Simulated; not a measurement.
# Sb2Cd2S4Br2, HSE06: a self-consistent calculation at fixed positions

Program: an electronic-structure code (development build), plane waves with its own PAW datasets. The cell is a crystal's, with a point defect. It was generated, and needn't be a real material.

## Input

Lengths are in Å, energies in eV and positions fractional. Keys for the starting density, mixing and convergence are left out.

```yaml
crystal:
  lattice:
    - [0.063644, 3.838549, -0.00179]
    - [6.428153, -1.81454, 0.062672]
    - [0.094647, 0.007428, -9.745378]
  atoms:
    - { symbol: Sb, position: [0.284728, 0.534384, 0.329392] }
    - { symbol: Sb, position: [0.781835, 0.360809, 0.657613] }
    - { symbol: Cd, position: [0.006708, 0.99802, 0.97745] }
    - { symbol: Cd, position: [0.006852, 0.001517, 0.534524] }
    - { symbol: S, position: [0.31296, 0.762318, 0.88861] }
    - { symbol: Br, position: [0.657357, 0.317349, 0.104509] }
    - { symbol: S, position: [0.361453, 0.727829, 0.557991] }
    - { symbol: Br, position: [0.632942, 0.263865, 0.441013] }
    - { symbol: S, position: [0.894485, 0.817285, 0.271562] }
    - { symbol: S, position: [0.067772, 0.163606, 0.730489] }
kpoints:
  mp_grid: { grid: [3, 2, 1], shift: [0, 0, 0] }
magnetization:
  spin_polarized: false
scf:
  occupations: { method: cold, width: 0.0102 }
hamiltonian:
  pseudopotentials: { kind: paw }
  xc: hse06
basis:
  ecutwfc: 420
```

## Result

The hybrid ran on the mesh above. Its free energy and density were then corrected to a 5×3×2 mesh, by adding the change that a PBE run showed between the two meshes.

- Free energy: -38670.9011 eV per cell, -3867.0901 eV per atom (its zero depends on the PAW datasets)
- Valence electrons: 108
- k-points at the start of the run: 4
- Spin: not polarised

Electrons near each atom are the smooth valence density's integral over a sphere (radii in Å: Sb 1.40, Cd 1.40, S 1.32, Br 1.40). The spheres may overlap, only waves up to 11 Å⁻¹ are summed, and the values aren't ionic charges.

| Atom | Electrons |
|---|---|
| Sb 1 | 12.92 |
| Sb 2 | 13.63 |
| Cd 3 | 18.63 |
| Cd 4 | 19.01 |
| S 5 | 5.20 |
| Br 6 | 6.06 |
| S 7 | 5.31 |
| Br 8 | 6.50 |
| S 9 | 5.18 |
| S 10 | 5.92 |

Long-wave Fourier components of the smooth valence density, as the integral over the cell of the density times exp(-iG·r), in electrons:

| h k l | d, Å | Re | Im |
|---|---|---|---|
| 0 0 1 | 9.746 | -17.1 | 5.59 |
| 0 1 0 | 6.458 | 16.5 | -7.39 |
| 0 1 1 | 5.383 | 17.8 | 16.4 |
| 0 1 -1 | 5.383 | 0.58 | -7.57 |
| 0 0 2 | 4.873 | 20.8 | -3.37 |
| 0 1 2 | 3.890 | 19.3 | -1.09 |
| 0 1 -2 | 3.889 | 46.2 | 3.94 |
| 1 0 0 | 3.712 | 27.6 | -0.32 |
| 1 -1 0 | 3.646 | 16.7 | 1.90 |
| 1 0 1 | 3.470 | -6.31 | 8.69 |
| 1 0 -1 | 3.467 | 8.22 | -10.4 |
| 1 -1 1 | 3.416 | 9.48 | -6.75 |
| 1 -1 -1 | 3.413 | -0.74 | -1.09 |
| 0 0 3 | 3.249 | 16.9 | 15.9 |

This state isn't known to be the ground state.
